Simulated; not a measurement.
# Rh2Br6W, r2SCAN: a self-consistent calculation at fixed positions

Program: an electronic-structure code (development build), plane waves with its own PAW datasets. The cell is a known structure type with other elements put in, at an estimated volume. It was generated, and needn't be a real material.

## Input

Lengths are in Å, energies in eV and positions fractional. Keys for the starting density, mixing and convergence are left out.

```yaml
crystal:
  lattice:
    - [0.0, 4.81081874, 4.81081874]
    - [4.81081874, 0.0, 4.81081874]
    - [4.81081874, 4.81081874, 0.0]
  atoms:
    - { symbol: Rh, position: [0.25, 0.25, 0.25] }
    - { symbol: Rh, position: [0.75, 0.75, 0.75] }
    - { symbol: Br, position: [0.75979, 0.24021, 0.24021] }
    - { symbol: Br, position: [0.24021, 0.75979, 0.24021] }
    - { symbol: Br, position: [0.24021, 0.75979, 0.75979] }
    - { symbol: Br, position: [0.75979, 0.24021, 0.75979] }
    - { symbol: Br, position: [0.24021, 0.24021, 0.75979] }
    - { symbol: Br, position: [0.75979, 0.75979, 0.24021] }
    - { symbol: W, position: [0.0, 0.0, 0.0] }
kpoints:
  mp_grid: { grid: [3, 3, 3], shift: [0.0, 0.0, 0.0] }
magnetization:
  spin_polarized: false
scf:
  occupations: { method: fermi_dirac }
  lower_state_search: "off"
hamiltonian:
  pseudopotentials: { kind: paw }
  xc: r2scan
basis:
  ecutwfc: 500
```

## Result

- Free energy: -39979.1559 eV per cell, -4442.1284 eV per atom (its zero depends on the PAW datasets)
- Energy extrapolated to zero smearing: -39978.8182 eV per cell
- Valence electrons: 90
- k-points at the start of the run: 4
- Spin: not polarised

Electrons near each atom are the smooth valence density's integral over a sphere (radii in Å: Rh 1.40, Br 1.40, W 1.40). The spheres may overlap, only waves up to 11 Å⁻¹ are summed, and the values aren't ionic charges.

| Atom | Electrons |
|---|---|
| Rh 1 | 15.66 |
| Rh 2 | 15.66 |
| Br 3 | 6.27 |
| Br 4 | 6.27 |
| Br 5 | 6.27 |
| Br 6 | 6.27 |
| Br 7 | 6.27 |
| Br 8 | 6.27 |
| W 9 | 13.16 |

Long-wave Fourier components of the smooth valence density, as its integral over the cell times exp(-iG·r), in electrons:

| h k l | d, Å | Re | Im |
|---|---|---|---|
| 1 1 1 | 5.555 | 13.2 | 0.00 |
| 0 0 1 | 5.555 | 13.2 | 0.00 |
| 0 1 0 | 5.555 | 13.2 | 0.00 |
| 1 0 0 | 5.555 | 13.2 | 0.00 |
| 0 1 1 | 4.811 | -7.51 | 0.00 |
| 1 0 1 | 4.811 | -7.51 | 0.00 |
| 1 1 0 | 4.811 | -7.51 | 0.00 |
| 0 1 -1 | 3.402 | 24.9 | 0.00 |
| 1 0 -1 | 3.402 | 24.9 | 0.00 |
| 1 1 2 | 3.402 | 24.9 | 0.00 |
| 1 2 1 | 3.402 | 24.9 | 0.00 |
| 1 -1 0 | 3.402 | 24.9 | 0.00 |
| 2 1 1 | 3.402 | 24.9 | 0.00 |
| 0 1 2 | 2.901 | 6.71 | 0.00 |

This state isn't known to be the ground state.
